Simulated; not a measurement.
# La6As6, r2SCAN: a self-consistent calculation at fixed positions

Program: an electronic-structure code (development build), plane waves with its own PAW datasets. The cell is a known structure type with other elements put in, then strained and with its atoms displaced. It was generated, and needn't be a real material.

## Input

Lengths are in Å, energies in eV and positions fractional. Keys for the starting density, mixing and convergence are left out.

```yaml
crystal:
  lattice:
    - [8.291484, 0.195393, 0.195817]
    - [-3.976526, 7.235854, -0.12198]
    - [0.147403, -0.020924, 6.231101]
  atoms:
    - { symbol: La, position: [0.633423, 0.020809, 0.504145] }
    - { symbol: La, position: [0.358943, 0.370269, 0.510993] }
    - { symbol: La, position: [0.020523, 0.679678, 0.542575] }
    - { symbol: As, position: [0.012667, 0.012998, 0.280765] }
    - { symbol: As, position: [0.026591, 0.007461, 0.732428] }
    - { symbol: La, position: [0.328434, 0.015499, 0.997856] }
    - { symbol: La, position: [0.675983, 0.653825, 0.981434] }
    - { symbol: La, position: [0.001019, 0.285887, 0.992063] }
    - { symbol: As, position: [0.350432, 0.653308, 0.204021] }
    - { symbol: As, position: [0.322755, 0.658655, 0.768691] }
    - { symbol: As, position: [0.705009, 0.331638, 0.204031] }
    - { symbol: As, position: [0.67321, 0.333104, 0.801296] }
kpoints:
  mp_grid: { grid: [3, 3, 3], shift: [0.0, 0.5, 0.0] }
magnetization:
  spin_polarized: false
scf:
  occupations: { method: gaussian, width: 0.0128 }
  lower_state_search: "off"
hamiltonian:
  pseudopotentials: { kind: paw }
  xc: r2scan
basis:
  ecutwfc: 500
```

## Result

- Free energy: -66790.8543 eV per cell, -5565.9045 eV per atom (its zero depends on the PAW datasets)
- Energy extrapolated to zero smearing: -66790.8538 eV per cell
- Valence electrons: 156
- k-points at the start of the run: 14
- Spin: not polarised

Electrons near each atom are the smooth valence density's integral over a sphere (radii in Å: La 1.40, As 1.40). The spheres may overlap, only waves up to 11 Å⁻¹ are summed, and the values aren't ionic charges.

| Atom | Electrons |
|---|---|
| La 1 | 8.12 |
| La 2 | 8.14 |
| La 3 | 8.15 |
| As 4 | 14.04 |
| As 5 | 14.17 |
| La 6 | 8.16 |
| La 7 | 8.18 |
| La 8 | 8.22 |
| As 9 | 14.05 |
| As 10 | 14.12 |
| As 11 | 14.16 |
| As 12 | 14.24 |

Long-wave Fourier components of the smooth valence density, as its integral over the cell times exp(-iG·r), in electrons:

| h k l | d, Å | Re | Im |
|---|---|---|---|
| 1 0 0 | 7.357 | 0.88 | -2.89 |
| 0 1 0 | 7.327 | -0.75 | -4.69 |
| 1 -1 0 | 7.067 | -0.37 | -0.04 |
| 0 0 1 | 6.226 | 9.75 | 4.96 |
| 1 0 1 | 4.844 | -2.92 | 5.11 |
| 1 -1 1 | 4.778 | -0.73 | -1.37 |
| 0 1 -1 | 4.764 | -5.41 | -2.94 |
| 0 1 1 | 4.725 | -11.0 | -5.16 |
| 1 0 -1 | 4.666 | -9.84 | 3.48 |
| 1 -1 -1 | 4.572 | -10.7 | -0.68 |
| 1 1 0 | 4.296 | 58.3 | -6.29 |
| 2 -1 0 | 4.139 | 55.3 | -12.8 |
| 1 -2 0 | 4.123 | 47.0 | -7.65 |
| 2 0 0 | 3.678 | -1.73 | -2.57 |

This state isn't known to be the ground state.
